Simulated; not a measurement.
# PtTl2Br6, revPBE: a self-consistent calculation at fixed positions

Program: an electronic-structure code (development build), plane waves with its own PAW datasets. The cell is a known structure type with other elements put in, then strained and with its atoms displaced. It was generated, and needn't be a real material.

## Input

Lengths are in Å, energies in eV and positions fractional. Keys for the starting density, mixing and convergence are left out.

```yaml
crystal:
  lattice:
    - [-0.001022, 5.094125, 5.131662]
    - [5.1226, 0.015063, 5.115577]
    - [5.129175, 5.084616, 0.008488]
  atoms:
    - { symbol: Pt, position: [0.017026, 0.030554, 0.981378] }
    - { symbol: Tl, position: [0.238668, 0.286667, 0.251494] }
    - { symbol: Tl, position: [0.760202, 0.742376, 0.731836] }
    - { symbol: Br, position: [0.77705, 0.222731, 0.235781] }
    - { symbol: Br, position: [0.248004, 0.743572, 0.221171] }
    - { symbol: Br, position: [0.243604, 0.777151, 0.768262] }
    - { symbol: Br, position: [0.761408, 0.243792, 0.759151] }
    - { symbol: Br, position: [0.293564, 0.231177, 0.7293] }
    - { symbol: Br, position: [0.776732, 0.792136, 0.197402] }
kpoints:
  mp_grid: { grid: [3, 3, 3], shift: [0.5, 0.0, 0.5] }
magnetization:
  spin_polarized: false
scf:
  occupations: { method: fermi_dirac }
  lower_state_search: "off"
hamiltonian:
  pseudopotentials: { kind: paw }
  xc: revpbe
basis:
  ecutwfc: 420
```

## Result

- Free energy: -52172.7560 eV per cell, -5796.9729 eV per atom (its zero depends on the PAW datasets)
- Energy extrapolated to zero smearing: -52172.7553 eV per cell
- Valence electrons: 86
- k-points at the start of the run: 14
- Spin: not polarised

Electrons near each atom are the smooth valence density's integral over a sphere (radii in Å: Pt 1.40, Tl 1.40, Br 1.40). The spheres may overlap, only waves up to 11 Å⁻¹ are summed, and the values aren't ionic charges.

| Atom | Electrons |
|---|---|
| Pt 1 | 17.30 |
| Tl 2 | 11.11 |
| Tl 3 | 11.10 |
| Br 4 | 6.25 |
| Br 5 | 6.14 |
| Br 6 | 6.17 |
| Br 7 | 6.13 |
| Br 8 | 6.11 |
| Br 9 | 6.11 |

Long-wave Fourier components of the smooth valence density, as its integral over the cell times exp(-iG·r), in electrons:

| h k l | d, Å | Re | Im |
|---|---|---|---|
| 1 0 0 | 5.910 | 17.9 | -1.63 |
| 1 1 1 | 5.908 | 22.2 | -2.90 |
| 0 0 1 | 5.895 | 17.6 | 2.07 |
| 0 1 0 | 5.885 | 16.3 | -2.82 |
| 0 1 1 | 5.126 | 5.29 | 2.40 |
| 1 1 0 | 5.119 | 4.83 | -0.20 |
| 1 0 1 | 5.082 | 4.85 | -2.00 |
| 1 0 -1 | 3.625 | 21.4 | -0.51 |
| 1 2 1 | 3.620 | 20.0 | -4.14 |
| 2 1 1 | 3.615 | 20.8 | -3.29 |
| 1 1 2 | 3.611 | 21.2 | 0.39 |
| 1 -1 0 | 3.607 | 20.5 | 2.50 |
| 0 1 -1 | 3.598 | 20.8 | -3.67 |
| 2 1 0 | 3.090 | 10.6 | -4.09 |

This state isn't known to be the ground state.
